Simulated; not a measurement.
# NiF6W, PBE: a self-consistent calculation at fixed positions

Program: an electronic-structure code (development build), plane waves with its own PAW datasets. The cell is a known structure type with other elements put in, then strained and with its atoms displaced. It was generated, and needn't be a real material.

## Input

Lengths are in Å, energies in eV and positions fractional. Keys for the starting density, mixing and convergence are left out.

```yaml
crystal:
  lattice:
    - [5.026367, -0.002346, -0.001367]
    - [-2.515215, 4.357428, -0.000823]
    - [-2.515126, 1.451649, 4.653663]
  atoms:
    - { symbol: Ni, position: [0.474356, 0.537543, 0.430254] }
    - { symbol: F, position: [0.274874, 0.127145, 0.765601] }
    - { symbol: F, position: [0.868843, 0.412163, 0.742428] }
    - { symbol: F, position: [0.681947, 0.769067, 0.781019] }
    - { symbol: F, position: [0.766997, 0.915593, 0.216545] }
    - { symbol: F, position: [0.157474, 0.632074, 0.304081] }
    - { symbol: F, position: [0.384594, 0.222252, 0.28713] }
    - { symbol: W, position: [0.059807, 0.036355, 0.036206] }
kpoints:
  mp_grid: { grid: [4, 4, 4], shift: [0.0, 0.0, 0.5] }
magnetization:
  spin_polarized: false
scf:
  occupations: { method: fermi_dirac, width: 0.0165 }
  lower_state_search: "off"
hamiltonian:
  pseudopotentials: { kind: paw }
  xc: pbe
basis:
  ecutwfc: 420
```

## Result

- Free energy: -21071.9840 eV per cell, -2633.9980 eV per atom (its zero depends on the PAW datasets)
- Energy extrapolated to zero smearing: -21071.9840 eV per cell
- Valence electrons: 74
- k-points at the start of the run: 32
- Spin: not polarised

Electrons near each atom are the smooth valence density's integral over a sphere (radii in Å: Ni 1.38, F 0.96, W 1.40). The spheres may overlap, only waves up to 11 Å⁻¹ are summed, and the values aren't ionic charges.

| Atom | Electrons |
|---|---|
| Ni 1 | 18.62 |
| F 2 | 6.71 |
| F 3 | 6.67 |
| F 4 | 6.70 |
| F 5 | 6.80 |
| F 6 | 6.86 |
| F 7 | 6.89 |
| W 8 | 13.27 |

Long-wave Fourier components of the smooth valence density, as its integral over the cell times exp(-iG·r), in electrons:

| h k l | d, Å | Re | Im |
|---|---|---|---|
| 0 0 1 | 4.654 | -5.05 | -8.11 |
| 0 1 0 | 4.159 | -3.67 | 1.59 |
| 1 -1 -1 | 4.158 | -6.26 | 1.55 |
| 1 0 0 | 4.154 | -6.09 | -4.84 |
| 1 -1 0 | 3.695 | 25.7 | 1.84 |
| 0 1 1 | 3.695 | 28.0 | -1.92 |
| 1 0 -1 | 3.694 | 28.5 | -2.50 |
| 0 1 -1 | 2.725 | 16.5 | -4.73 |
| 1 -1 -2 | 2.724 | 11.4 | -1.10 |
| 1 0 1 | 2.722 | 9.64 | 8.30 |
| 1 -2 -1 | 2.516 | 4.96 | 2.28 |
| 1 1 0 | 2.514 | 2.95 | -1.13 |
| 2 -1 -1 | 2.513 | 5.07 | -0.23 |
| 1 0 -2 | 2.351 | -8.95 | 8.41 |

This state isn't known to be the ground state.
